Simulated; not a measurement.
# Mg2Dy4Si4, r2SCAN: a self-consistent calculation at fixed positions

Program: an electronic-structure code (development build), plane waves with its own PAW datasets. The cell is strained, with displaced atoms. It was generated, and needn't be a real material.

## Input

Lengths are in Å, energies in eV and positions fractional. Keys for the starting density, mixing and convergence are left out.

```yaml
crystal:
  lattice:
    - [7.206409, 0.008835, 0.005055]
    - [0.008835, 7.189134, 0.083491]
    - [0.002968, 0.049014, 4.23475]
  atoms:
    - { symbol: Mg, position: [0.992475, 0.000747, 0.976991] }
    - { symbol: Mg, position: [0.493828, 0.489696, 0.054971] }
    - { symbol: Dy, position: [0.178093, 0.684941, 0.503212] }
    - { symbol: Dy, position: [0.320613, 0.166406, 0.478133] }
    - { symbol: Dy, position: [0.81633, 0.3024, 0.493215] }
    - { symbol: Dy, position: [0.677501, 0.848956, 0.485745] }
    - { symbol: Si, position: [0.372248, 0.882068, 0.978967] }
    - { symbol: Si, position: [0.129327, 0.381423, 0.993702] }
    - { symbol: Si, position: [0.62041, 0.123619, 0.997509] }
    - { symbol: Si, position: [0.875926, 0.615979, 0.011769] }
kpoints:
  mp_grid: { grid: [3, 3, 4], shift: [0.0, 0.5, 0.5] }
magnetization:
  spin_polarized: false
scf:
  occupations: { method: fermi_dirac, width: 0.0225 }
hamiltonian:
  pseudopotentials: { kind: paw }
  xc: r2scan
basis:
  ecutwfc: 500
```

## Result

- Free energy: -48868.4939 eV per cell, -4886.8494 eV per atom (its zero depends on the PAW datasets)
- Energy extrapolated to zero smearing: -48868.4254 eV per cell
- Valence electrons: 116
- k-points at the start of the run: 18
- Spin: not polarised

Electrons near each atom are the smooth valence density's integral over a sphere (radii in Å: Mg 1.40, Dy 1.40, Si 1.40). The spheres may overlap, only waves up to 11 Å⁻¹ are summed, and the values aren't ionic charges.

| Atom | Electrons |
|---|---|
| Mg 1 | 8.98 |
| Mg 2 | 8.95 |
| Dy 3 | 17.83 |
| Dy 4 | 17.87 |
| Dy 5 | 17.86 |
| Dy 6 | 17.86 |
| Si 7 | 3.40 |
| Si 8 | 3.35 |
| Si 9 | 3.48 |
| Si 10 | 3.30 |

Long-wave Fourier components of the smooth valence density, as its integral over the cell times exp(-iG·r), in electrons:

| h k l | d, Å | Re | Im |
|---|---|---|---|
| 1 0 0 | 7.206 | -0.57 | 0.06 |
| 0 1 0 | 7.188 | 6.50 | -2.24 |
| 1 1 0 | 5.095 | 1.79 | 4.02 |
| 1 -1 0 | 5.083 | -4.13 | 1.66 |
| 0 0 1 | 4.234 | -37.0 | -5.21 |
| 0 1 1 | 3.686 | -6.49 | 2.85 |
| 1 0 1 | 3.653 | 0.99 | 4.58 |
| 1 0 -1 | 3.648 | 0.31 | -5.00 |
| 0 1 -1 | 3.612 | -3.05 | -1.83 |
| 2 0 0 | 3.603 | -20.7 | 0.47 |
| 0 2 0 | 3.594 | -16.6 | 0.37 |
| 1 1 1 | 3.285 | 19.0 | 0.26 |
| 1 -1 -1 | 3.278 | 24.9 | 1.64 |
| 1 1 -1 | 3.229 | 19.3 | -2.48 |

This state isn't known to be the ground state.
